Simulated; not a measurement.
# Tl6Mn2Ru2, r2SCAN with spin-orbit coupling: a self-consistent calculation at fixed positions

Program: an electronic-structure code (development build), plane waves with its own PAW datasets. The cell is a known structure type with other elements put in, then strained and with its atoms displaced. It was generated, and needn't be a real material.

## Input

Lengths are in Å, energies in eV and positions fractional. Keys for the starting density, mixing and convergence are left out.

```yaml
crystal:
  lattice:
    - [3.911652, 0.083469, -0.086042]
    - [1.82094, -6.223183, -0.006785]
    - [0.200232, 0.052182, -8.892904]
  atoms:
    - { symbol: Tl, position: [0.093699, 0.818785, 0.743708] }
    - { symbol: Tl, position: [0.858015, 0.185427, 0.238162] }
    - { symbol: Mn, position: [0.995323, 0.99864, 0.99848] }
    - { symbol: Mn, position: [0.996851, 0.005686, 0.498518] }
    - { symbol: Ru, position: [0.769573, 0.51175, 0.759749] }
    - { symbol: Ru, position: [0.191939, 0.50311, 0.262698] }
    - { symbol: Tl, position: [0.333377, 0.280468, 0.937634] }
    - { symbol: Tl, position: [0.622268, 0.704947, 0.429633] }
    - { symbol: Tl, position: [0.653605, 0.715543, 0.06294] }
    - { symbol: Tl, position: [0.382251, 0.279851, 0.567922] }
kpoints:
  mp_grid: { grid: [5, 3, 2], shift: [0.0, 0.5, 0.5] }
magnetization:
  noncollinear: true
  spin_orbit: true
scf:
  occupations: { method: fermi_dirac }
hamiltonian:
  pseudopotentials: { kind: paw_fr }
  xc: r2scan
basis:
  ecutwfc: 500
```

## Result

- Free energy: -88117.9466 eV per cell, -8811.7947 eV per atom (its zero depends on the PAW datasets)
- Energy extrapolated to zero smearing: -88117.7510 eV per cell
- Valence electrons: 140
- k-points at the start of the run: 15
- Spin: spinor wavefunctions, with every site's spin moment under 0.01 μB

Electrons near each atom are the smooth valence density's integral over a sphere (radii in Å: Tl 1.40, Mn 1.40, Ru 1.40). The spheres may overlap, only waves up to 11 Å⁻¹ are summed, and the values aren't ionic charges.

| Atom | Electrons |
|---|---|
| Tl 1 | 11.54 |
| Tl 2 | 11.52 |
| Mn 3 | 14.59 |
| Mn 4 | 14.44 |
| Ru 5 | 14.95 |
| Ru 6 | 14.98 |
| Tl 7 | 11.40 |
| Tl 8 | 11.42 |
| Tl 9 | 11.40 |
| Tl 10 | 11.39 |

Long-wave Fourier components of the smooth valence density, as its integral over the cell times exp(-iG·r), in electrons:

| h k l | d, Å | Re | Im |
|---|---|---|---|
| 0 0 1 | 8.886 | 0.53 | -0.16 |
| 0 1 0 | 6.260 | -1.57 | 0.53 |
| 0 1 -1 | 5.143 | 4.19 | -1.05 |
| 0 1 1 | 5.093 | -2.40 | 0.57 |
| 0 0 2 | 4.443 | 6.91 | 2.00 |
| 1 0 0 | 3.775 | 20.0 | 2.97 |
| 1 1 0 | 3.685 | 12.1 | 1.00 |
| 0 1 -2 | 3.641 | 35.3 | 2.32 |
| 0 1 2 | 3.606 | 32.2 | -5.72 |
| 1 0 1 | 3.533 | 2.00 | 1.13 |
| 1 1 1 | 3.451 | 1.66 | -1.21 |
| 1 0 -1 | 3.418 | 3.18 | 2.45 |
| 1 1 -1 | 3.358 | -7.35 | -1.87 |
| 0 2 0 | 3.130 | 5.62 | -3.80 |

A later search on this cell and these settings reached a lower state, so the state above isn't the ground state.
